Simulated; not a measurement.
# Co4O2, a composed functional: a self-consistent calculation at fixed positions

Program: an electronic-structure code (development build), plane waves with its own PAW datasets. The cell is a known structure type with other elements put in, at an estimated volume. It was generated, and needn't be a real material.

## Input

Lengths are in Å, energies in eV and positions fractional. Keys for the starting density, mixing and convergence are left out.

```yaml
crystal:
  lattice:
    - [2.805873, 0.0, 0.0]
    - [0.0, 4.528729, 0.0]
    - [0.0, 0.0, 4.27179]
  atoms:
    - { symbol: Co, position: [0.0, 0.325, 0.261] }
    - { symbol: Co, position: [0.5, 0.175, 0.761] }
    - { symbol: Co, position: [0.0, 0.675, 0.739] }
    - { symbol: Co, position: [0.5, 0.825, 0.239] }
    - { symbol: O, position: [0.0, 0.0, 0.0] }
    - { symbol: O, position: [0.5, 0.5, 0.5] }
kpoints:
  mp_grid: { grid: [4, 3, 3], shift: [0, 0, 0] }
magnetization:
  spin_polarized: false
scf:
  occupations: { method: fermi_dirac }
hamiltonian:
  pseudopotentials: { kind: paw }
  xc: { preset: r2scan0, exx: 0.053 }
basis:
  ecutwfc: 500
```

## Result

The hybrid ran on the mesh above. Its free energy and density were then corrected to a 6×4×4 mesh, by adding the change that an r2SCAN run showed between the two meshes.

- Free energy: -21653.2486 eV per cell, -3608.8748 eV per atom (its zero depends on the PAW datasets)
- Valence electrons: 80
- k-points at the start of the run: 12
- Spin: not polarised

Electrons near each atom are the smooth valence density's integral over a sphere (radii in Å: Co 1.39, O 0.95). The spheres may overlap, only waves up to 11 Å⁻¹ are summed, and the values aren't ionic charges.

| Atom | Electrons |
|---|---|
| Co 1 | 17.57 |
| Co 2 | 17.57 |
| Co 3 | 17.57 |
| Co 4 | 17.57 |
| O 5 | 5.92 |
| O 6 | 5.92 |

Long-wave Fourier components of the smooth valence density, as its integral over the cell times exp(-iG·r), in electrons:

| h k l | d, Å | Re | Im |
|---|---|---|---|
| 0 1 1 | 3.107 | 10.2 | 0.00 |
| 0 1 -1 | 3.107 | 10.2 | 0.00 |
| 1 1 0 | 2.385 | -12.7 | 0.00 |
| 1 -1 0 | 2.385 | -12.7 | 0.00 |
| 1 0 1 | 2.345 | 4.16 | 0.00 |
| 1 0 -1 | 2.345 | 4.16 | 0.00 |
| 0 2 0 | 2.264 | -18.0 | 0.00 |
| 0 0 2 | 2.136 | -33.7 | 0.00 |
| 1 1 1 | 2.083 | -35.4 | 0.00 |
| 1 1 -1 | 2.083 | 35.4 | 0.00 |
| 1 -1 1 | 2.083 | 35.4 | 0.00 |
| 1 -1 -1 | 2.083 | -35.4 | 0.00 |
| 0 2 1 | 2.001 | 31.1 | 0.00 |
| 0 2 -1 | 2.001 | -31.1 | 0.00 |

This state isn't known to be the ground state.
